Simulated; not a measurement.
# SrN2C, PBE0: a self-consistent calculation at fixed positions

Program: an electronic-structure code (development build), plane waves with its own PAW datasets. The cell is strained, with displaced atoms. It was generated, and needn't be a real material.

## Input

Lengths are in Å, energies in eV and positions fractional. Keys for the starting density, mixing and convergence are left out.

```yaml
crystal:
  lattice:
    - [2.040792, 3.565091, -0.007161]
    - [-1.960089, 3.518498, 0.004721]
    - [-2.00197, 1.155522, 5.108648]
  atoms:
    - { symbol: Sr, position: [0.504556, 0.003167, 0.506561] }
    - { symbol: "N", position: [0.095006, 0.815565, 0.257426] }
    - { symbol: "N", position: [0.887477, 0.19247, 0.741849] }
    - { symbol: C, position: [0.996088, 0.007927, 0.985353] }
kpoints:
  mp_grid: { grid: [3, 4, 2], shift: [0, 0, 0] }
magnetization:
  spin_polarized: false
scf:
  occupations: { method: fermi_dirac }
hamiltonian:
  pseudopotentials: { kind: paw }
  xc: pbe0
basis:
  ecutwfc: 420
```

## Result

The hybrid ran on the mesh above. Its free energy and density were then corrected to a 5×6×4 mesh, by adding the change that a PBE run showed between the two meshes.

- Free energy: -4568.0110 eV per cell, -1142.0028 eV per atom (its zero depends on the PAW datasets)
- Valence electrons: 24
- k-points at the start of the run: 14
- Spin: not polarised

Electrons near each atom are the smooth valence density's integral over a sphere (radii in Å: Sr 1.40, N 1.02, C 1.06). The spheres may overlap, only waves up to 11 Å⁻¹ are summed, and the values aren't ionic charges.

| Atom | Electrons |
|---|---|
| Sr 1 | 8.03 |
| N 2 | 5.03 |
| N 3 | 5.30 |
| C 4 | 4.69 |

Long-wave Fourier components of the smooth valence density, as the integral over the cell of the density times exp(-iG·r), in electrons:

| h k l | d, Å | Re | Im |
|---|---|---|---|
| 0 0 1 | 5.103 | -4.61 | 0.49 |
| 1 1 0 | 3.450 | 3.71 | 0.38 |
| 1 0 0 | 3.424 | 3.16 | 0.57 |
| 0 1 1 | 3.368 | 4.01 | 0.28 |
| 1 1 1 | 3.213 | 10.7 | -0.17 |
| 1 0 -1 | 3.203 | 11.4 | 0.12 |
| 0 1 0 | 3.139 | 9.80 | -0.29 |
| 1 1 -1 | 2.600 | 2.25 | -0.35 |
| 1 0 1 | 2.583 | 1.63 | -0.26 |
| 0 1 2 | 2.568 | 2.68 | -0.08 |
| 0 0 2 | 2.551 | -0.58 | -0.02 |
| 1 0 -2 | 2.316 | -6.30 | -0.70 |
| 1 1 2 | 2.315 | -6.57 | 0.55 |
| 0 1 -1 | 2.284 | -6.64 | -0.21 |

This state isn't known to be the ground state.
